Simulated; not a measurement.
# Lu2Sr2Cu2S6, a composed functional: a self-consistent calculation at fixed positions

Program: an electronic-structure code (development build), plane waves with its own PAW datasets. The cell is a crystal's, with a point defect. It was generated, and needn't be a real material.

## Input

Lengths are in Å, energies in eV and positions fractional. Keys for the starting density, mixing and convergence are left out.

```yaml
crystal:
  lattice:
    - [4.047204, 0.00722, 0.008865]
    - [2.011649, -6.321656, 0.183689]
    - [-0.022713, 0.277406, -9.60527]
  atoms:
    - { symbol: Lu, position: [0.974274, 0.020752, 0.001722] }
    - { symbol: Lu, position: [0.011118, 0.991759, 0.505281] }
    - { symbol: Sr, position: [0.732288, 0.496704, 0.753574] }
    - { symbol: Sr, position: [0.256195, 0.476702, 0.25743] }
    - { symbol: Cu, position: [0.485002, 0.054352, 0.752761] }
    - { symbol: S, position: [0.574394, 0.95809, 0.247804] }
    - { symbol: S, position: [0.36384, 0.275977, 0.926824] }
    - { symbol: S, position: [0.619776, 0.738926, 0.432222] }
    - { symbol: S, position: [0.640539, 0.730318, 0.065959] }
    - { symbol: S, position: [0.359678, 0.269355, 0.555137] }
    - { symbol: S, position: [0.048456, 0.822648, 0.759904] }
    - { symbol: Cu, position: [0.974338, 0.135736, 0.255448] }
kpoints:
  mp_grid: { grid: [5, 3, 2], shift: [0.5, 0.5, 0.0] }
magnetization:
  spin_polarized: false
scf:
  occupations: { method: cold, width: 0.1951 }
  lower_state_search: "off"
hamiltonian:
  pseudopotentials: { kind: paw }
  xc:
    exchange: { pbe: { weight: 1.0, kappa: 0.67, mu: 0.1155 } }
    correlation: pbe
basis:
  ecutwfc: 420
```

## Result

- Free energy: -54579.4251 eV per cell, -4548.2854 eV per atom (its zero depends on the PAW datasets)
- Energy extrapolated to zero smearing: -54579.4220 eV per cell
- Valence electrons: 144
- k-points at the start of the run: 16
- Spin: not polarised

Electrons near each atom are the smooth valence density's integral over a sphere (radii in Å: Lu 1.40, Sr 1.40, Cu 1.40, S 1.32). The spheres may overlap, only waves up to 11 Å⁻¹ are summed, and the values aren't ionic charges.

| Atom | Electrons |
|---|---|
| Lu 1 | 22.98 |
| Lu 2 | 23.00 |
| Sr 3 | 8.06 |
| Sr 4 | 8.05 |
| Cu 5 | 18.85 |
| S 6 | 5.50 |
| S 7 | 5.49 |
| S 8 | 5.45 |
| S 9 | 5.37 |
| S 10 | 5.36 |
| S 11 | 5.44 |
| Cu 12 | 18.87 |

Long-wave Fourier components of the smooth valence density, as its integral over the cell times exp(-iG·r), in electrons:

| h k l | d, Å | Re | Im |
|---|---|---|---|
| 0 0 1 | 9.594 | -0.35 | 0.38 |
| 0 1 0 | 6.317 | 61.7 | -16.7 |
| 0 1 -1 | 5.420 | 3.69 | -5.88 |
| 0 1 1 | 5.143 | -4.20 | -0.25 |
| 0 0 2 | 4.797 | -2.42 | 2.06 |
| 0 1 -2 | 3.930 | 17.7 | 13.8 |
| 1 0 0 | 3.859 | 28.0 | 3.09 |
| 1 1 0 | 3.850 | 25.1 | -2.62 |
| 0 1 2 | 3.719 | 19.4 | 11.4 |
| 1 1 -1 | 3.600 | 8.28 | 21.2 |
| 1 0 1 | 3.596 | -0.85 | -19.6 |
| 1 0 -1 | 3.564 | -0.10 | 29.6 |
| 1 1 1 | 3.546 | -9.12 | -18.4 |
| 0 0 3 | 3.198 | -0.41 | 0.93 |

This state isn't known to be the ground state.
